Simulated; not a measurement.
# Os2Cs2Se6Zn2, PBE: a self-consistent calculation at fixed positions

Program: an electronic-structure code (development build), plane waves with its own PAW datasets. The cell is a known structure type with other elements put in, then strained and with its atoms displaced. It was generated, and needn't be a real material.

## Input

Lengths are in Å, energies in eV and positions fractional. Keys for the starting density, mixing and convergence are left out.

```yaml
crystal:
  lattice:
    - [4.01389, -0.03885, 0.05636]
    - [2.081848, -7.536801, 0.108098]
    - [-0.148562, 0.109264, -10.234121]
  atoms:
    - { symbol: Os, position: [0.991901, 0.004579, 0.994342] }
    - { symbol: Os, position: [0.001902, 0.004724, 0.497583] }
    - { symbol: Cs, position: [0.729039, 0.527092, 0.752748] }
    - { symbol: Cs, position: [0.259889, 0.492068, 0.251717] }
    - { symbol: Se, position: [0.391641, 0.226999, 0.942986] }
    - { symbol: Se, position: [0.614051, 0.75051, 0.440216] }
    - { symbol: Se, position: [0.608794, 0.767912, 0.05427] }
    - { symbol: Se, position: [0.380829, 0.248253, 0.556067] }
    - { symbol: Se, position: [0.049101, 0.896211, 0.749935] }
    - { symbol: Se, position: [0.950131, 0.108972, 0.259887] }
    - { symbol: Zn, position: [0.462493, 0.078923, 0.748964] }
    - { symbol: Zn, position: [0.53109, 0.917614, 0.254209] }
kpoints:
  mp_grid: { grid: [5, 3, 2], shift: [0.5, 0.0, 0.5] }
magnetization:
  spin_polarized: false
scf:
  occupations: { method: fermi_dirac }
  lower_state_search: "off"
hamiltonian:
  pseudopotentials: { kind: paw }
  xc: pbe
basis:
  ecutwfc: 420
```

## Result

- Free energy: -73565.7289 eV per cell, -6130.4774 eV per atom (its zero depends on the PAW datasets)
- Energy extrapolated to zero smearing: -73565.5439 eV per cell
- Valence electrons: 170
- k-points at the start of the run: 15
- Spin: not polarised

Electrons near each atom are the smooth valence density's integral over a sphere (radii in Å: Os 1.40, Cs 1.40, Se 1.40, Zn 1.40). The spheres may overlap, only waves up to 11 Å⁻¹ are summed, and the values aren't ionic charges.

| Atom | Electrons |
|---|---|
| Os 1 | 14.49 |
| Os 2 | 14.43 |
| Cs 3 | 6.70 |
| Cs 4 | 6.72 |
| Se 5 | 15.10 |
| Se 6 | 15.02 |
| Se 7 | 15.04 |
| Se 8 | 14.99 |
| Se 9 | 15.15 |
| Se 10 | 15.12 |
| Zn 11 | 11.61 |
| Zn 12 | 11.58 |

Long-wave Fourier components of the smooth valence density, as its integral over the cell times exp(-iG·r), in electrons:

| h k l | d, Å | Re | Im |
|---|---|---|---|
| 0 0 1 | 10.229 | -1.15 | 0.24 |
| 0 1 0 | 7.515 | 61.4 | -0.06 |
| 0 1 -1 | 6.118 | -9.03 | -0.26 |
| 0 1 1 | 5.997 | 13.5 | 1.78 |
| 0 0 2 | 5.115 | 7.75 | 4.62 |
| 0 1 -2 | 4.270 | -1.17 | -4.02 |
| 0 1 2 | 4.188 | -1.35 | 1.50 |
| 1 1 0 | 3.895 | -7.53 | -1.72 |
| 1 0 0 | 3.858 | -11.3 | -0.17 |
| 0 2 0 | 3.757 | -2.98 | -3.23 |
| 1 1 -1 | 3.680 | 16.1 | 1.04 |
| 1 0 -1 | 3.636 | -15.5 | 0.74 |
| 1 1 1 | 3.601 | -19.4 | 0.66 |
| 1 0 1 | 3.584 | 12.9 | 1.11 |

This state isn't known to be the ground state.
